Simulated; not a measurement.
# Tb2O6, PBE +U: a self-consistent calculation at fixed positions

Program: an electronic-structure code (development build), plane waves with its own PAW datasets. The cell is a known structure type with other elements put in, at an estimated volume. It was generated, and needn't be a real material.

## Input

Lengths are in Å, energies in eV and positions fractional. Keys for the starting density, mixing and convergence are left out.

```yaml
crystal:
  lattice:
    - [4.23364874, 4.23364874, 0.0]
    - [4.23364874, -4.23364874, 0.0]
    - [0.0, 0.0, 4.23364874]
  atoms:
    - { symbol: Tb, position: [0.0, 0.0, 0.0], spin: 6.0 }
    - { symbol: Tb, position: [0.5, 0.5, 0.0], spin: -6.0 }
    - { symbol: O, position: [0.25, 0.25, 0.0] }
    - { symbol: O, position: [0.75, 0.75, 0.0] }
    - { symbol: O, position: [0.25, 0.75, 0.0] }
    - { symbol: O, position: [0.75, 0.25, 0.0] }
    - { symbol: O, position: [0.0, 0.0, 0.5] }
    - { symbol: O, position: [0.5, 0.5, 0.5] }
kpoints:
  mp_grid: { grid: [3, 3, 4], shift: [0.5, 0.5, 0.5] }
magnetization:
  spin_polarized: true
scf:
  occupations: { method: fermi_dirac }
hamiltonian:
  pseudopotentials: { kind: paw }
  xc: pbe
  hubbard:
    projectors: all-electron-ortho-atomic
    sites: [{ species: Tb, l: f, u_eff: 3.1 }]
basis:
  ecutwfc: 420
```

## Result

- Free energy: -23286.8882 eV per cell, -2910.8610 eV per atom (its zero depends on the PAW datasets)
- Energy extrapolated to zero smearing: -23286.7532 eV per cell
- Valence electrons: 74
- k-points at the start of the run: 6
- Spin: collinear
- Total spin moment of the cell: about 4.0 μB

Electrons near each atom are the smooth valence density's integral over a sphere (radii in Å: Tb 1.40, O 0.95). The spheres may overlap, only waves up to 11 Å⁻¹ are summed, and the values aren't ionic charges. The spin moments are the program's own, from other spheres that don't overlap.

| Atom | Electrons | Spin moment, μB |
|---|---|---|
| Tb 1 | 17.18 | 6.33 |
| Tb 2 | 17.16 | -6.39 |
| O 3 | 5.51 | 0.61 |
| O 4 | 5.51 | 0.61 |
| O 5 | 5.51 | 0.61 |
| O 6 | 5.51 | 0.61 |
| O 7 | 5.52 | 0.75 |
| O 8 | 5.51 | 0.53 |

Long-wave Fourier components of the smooth valence density, as its integral over the cell times exp(-iG·r), in electrons:

| h k l | d, Å | Re | Im |
|---|---|---|---|
| 0 0 1 | 4.234 | 38.5 | 0.00 |
| 1 1 0 | 4.234 | 38.5 | 0.00 |
| 1 -1 0 | 4.234 | 38.5 | 0.00 |
| 0 2 0 | 2.994 | 13.9 | 0.00 |
| 1 1 1 | 2.994 | 13.9 | 0.00 |
| 1 1 -1 | 2.994 | 13.9 | 0.00 |
| 1 -1 1 | 2.994 | 13.9 | 0.00 |
| 1 -1 -1 | 2.994 | 13.9 | 0.00 |
| 2 0 0 | 2.994 | 13.9 | 0.00 |
| 1 2 0 | 2.678 | 0.03 | 0.00 |
| 1 -2 0 | 2.678 | 0.03 | 0.00 |
| 2 1 0 | 2.678 | 0.03 | 0.00 |
| 2 -1 0 | 2.678 | 0.03 | 0.00 |
| 0 2 1 | 2.444 | -3.54 | 0.00 |

This state isn't known to be the ground state. An open f shell has many self-consistent states, and a run often ends in a higher one.
